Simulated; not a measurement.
# PbNiF6, PBEsol with spin-orbit coupling: a self-consistent calculation at fixed positions

Program: an electronic-structure code (development build), plane waves with its own PAW datasets. The cell is strained, with displaced atoms. It was generated, and needn't be a real material.

## Input

Lengths are in Å, energies in eV and positions fractional. Keys for the starting density, mixing and convergence are left out.

```yaml
crystal:
  lattice:
    - [2.596449, 4.436911, 0.110435]
    - [-2.743213, 4.521646, 0.135071]
    - [0.026854, -2.859221, 4.589773]
  atoms:
    - { symbol: Pb, position: [0.509675, 0.504978, 0.505184] }
    - { symbol: Ni, position: [0.001012, 0.994814, 0.997806] }
    - { symbol: F, position: [0.232453, 0.607454, 0.745853] }
    - { symbol: F, position: [0.898796, 0.239406, 0.75248] }
    - { symbol: F, position: [0.629723, 0.895192, 0.771507] }
    - { symbol: F, position: [0.75224, 0.377862, 0.239787] }
    - { symbol: F, position: [0.104987, 0.765546, 0.239789] }
    - { symbol: F, position: [0.367714, 0.105493, 0.242713] }
kpoints:
  mp_grid: { grid: [4, 4, 4], shift: [0.0, 0.5, 0.5] }
magnetization:
  noncollinear: true
  spin_orbit: true
scf:
  occupations: { method: fermi_dirac }
hamiltonian:
  pseudopotentials: { kind: paw_fr }
  xc: pbesol
basis:
  ecutwfc: 420
```

## Result

- Free energy: -22397.3261 eV per cell, -2799.6658 eV per atom (its zero depends on the PAW datasets)
- Energy extrapolated to zero smearing: -22397.2426 eV per cell
- Valence electrons: 74
- k-points at the start of the run: 32
- Spin: spinor wavefunctions, with every site's spin moment under 0.01 μB

Electrons near each atom are the smooth valence density's integral over a sphere (radii in Å: Pb 1.40, Ni 1.38, F 0.96). The spheres may overlap, only waves up to 11 Å⁻¹ are summed, and the values aren't ionic charges.

| Atom | Electrons |
|---|---|
| Pb 1 | 12.19 |
| Ni 2 | 17.80 |
| F 3 | 6.66 |
| F 4 | 6.67 |
| F 5 | 6.67 |
| F 6 | 6.69 |
| F 7 | 6.67 |
| F 8 | 6.65 |

Long-wave Fourier components of the smooth valence density, as its integral over the cell times exp(-iG·r), in electrons:

| h k l | d, Å | Re | Im |
|---|---|---|---|
| 0 0 1 | 4.666 | 7.27 | 0.50 |
| 0 1 0 | 4.459 | 6.99 | 0.33 |
| 1 0 0 | 4.328 | 7.73 | 0.32 |
| 1 1 -1 | 4.195 | 7.47 | 1.73 |
| 1 1 0 | 3.865 | 27.1 | -0.03 |
| 0 1 -1 | 3.811 | 27.6 | 1.14 |
| 1 0 -1 | 3.762 | 27.1 | -0.43 |
| 0 1 1 | 2.845 | 17.8 | -0.13 |
| 1 0 1 | 2.795 | 15.9 | 0.65 |
| 1 1 -2 | 2.686 | 16.1 | 1.32 |
| 1 -1 0 | 2.669 | 5.73 | -0.73 |
| 1 2 -1 | 2.639 | 3.82 | 0.02 |
| 2 1 -1 | 2.568 | 4.05 | -1.57 |
| 1 1 1 | 2.433 | 3.77 | 0.27 |

A later search on this cell and these settings reached a state 72 meV per atom lower, so the state above isn't the ground state.
